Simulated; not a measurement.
# In2Li2O4, r2SCAN: a self-consistent calculation at fixed positions

Program: an electronic-structure code (development build), plane waves with its own PAW datasets. The cell matches entry 1538284 of the Crystallography Open Database, at 0.971 times its volume per atom.

## Input

Lengths are in Å, energies in eV and positions fractional. Keys for the starting density, mixing and convergence are left out.

```yaml
crystal:
  lattice:
    - [0.0, 4.334782, 0.0]
    - [4.334782, 0.0, 0.0]
    - [2.167391, 2.167391, -4.62786]
  atoms:
    - { symbol: In, position: [0.0, 0.0, 0.0] }
    - { symbol: In, position: [0.75, 0.25, 0.5] }
    - { symbol: Li, position: [0.5, 0.5, 0.0] }
    - { symbol: Li, position: [0.25, 0.75, 0.5] }
    - { symbol: O, position: [0.25, 0.25, 0.5] }
    - { symbol: O, position: [0.0, 0.5, 0.0] }
    - { symbol: O, position: [0.5, 0.0, 0.0] }
    - { symbol: O, position: [0.75, 0.75, 0.5] }
kpoints:
  mp_grid: { grid: [5, 5, 4], shift: [0.5, 0.5, 0.5] }
magnetization:
  spin_polarized: false
scf:
  occupations: { method: gaussian, width: 0.2266 }
  lower_state_search: "off"
hamiltonian:
  pseudopotentials: { kind: paw }
  xc: r2scan
basis:
  ecutwfc: 500
```

## Result

- Free energy: -13913.1638 eV per cell, -1739.1455 eV per atom (its zero depends on the PAW datasets)
- Energy extrapolated to zero smearing: -13913.1638 eV per cell
- Valence electrons: 56
- k-points at the start of the run: 30
- Spin: not polarised

Electrons near each atom are the smooth valence density's integral over a sphere (radii in Å: In 1.40, Li 1.40, O 0.95). The spheres may overlap, only waves up to 11 Å⁻¹ are summed, and the values aren't ionic charges.

| Atom | Electrons |
|---|---|
| In 1 | 11.55 |
| In 2 | 11.55 |
| Li 3 | 3.07 |
| Li 4 | 3.07 |
| O 5 | 5.71 |
| O 6 | 5.71 |
| O 7 | 5.71 |
| O 8 | 5.71 |

Long-wave Fourier components of the smooth valence density, as its integral over the cell times exp(-iG·r), in electrons:

| h k l | d, Å | Re | Im |
|---|---|---|---|
| 0 1 0 | 3.926 | 6.89 | -6.89 |
| 0 1 1 | 3.926 | 6.89 | 6.89 |
| 1 0 0 | 3.926 | 6.89 | 6.89 |
| 1 0 1 | 3.926 | 6.89 | -6.89 |
| 1 1 0 | 2.555 | 0.33 | 0.00 |
| 1 1 2 | 2.555 | 0.33 | 0.00 |
| 1 -1 1 | 2.555 | 0.33 | 0.00 |
| 1 -1 -1 | 2.555 | 0.33 | 0.00 |
| 0 1 2 | 2.514 | 4.66 | -4.66 |
| 0 1 -1 | 2.514 | 4.66 | 4.66 |
| 1 0 2 | 2.514 | 4.66 | 4.66 |
| 1 0 -1 | 2.514 | 4.66 | -4.66 |
| 0 0 2 | 2.314 | 29.6 | 0.00 |
| 0 2 1 | 2.167 | 27.5 | 0.00 |

This state isn't known to be the ground state.
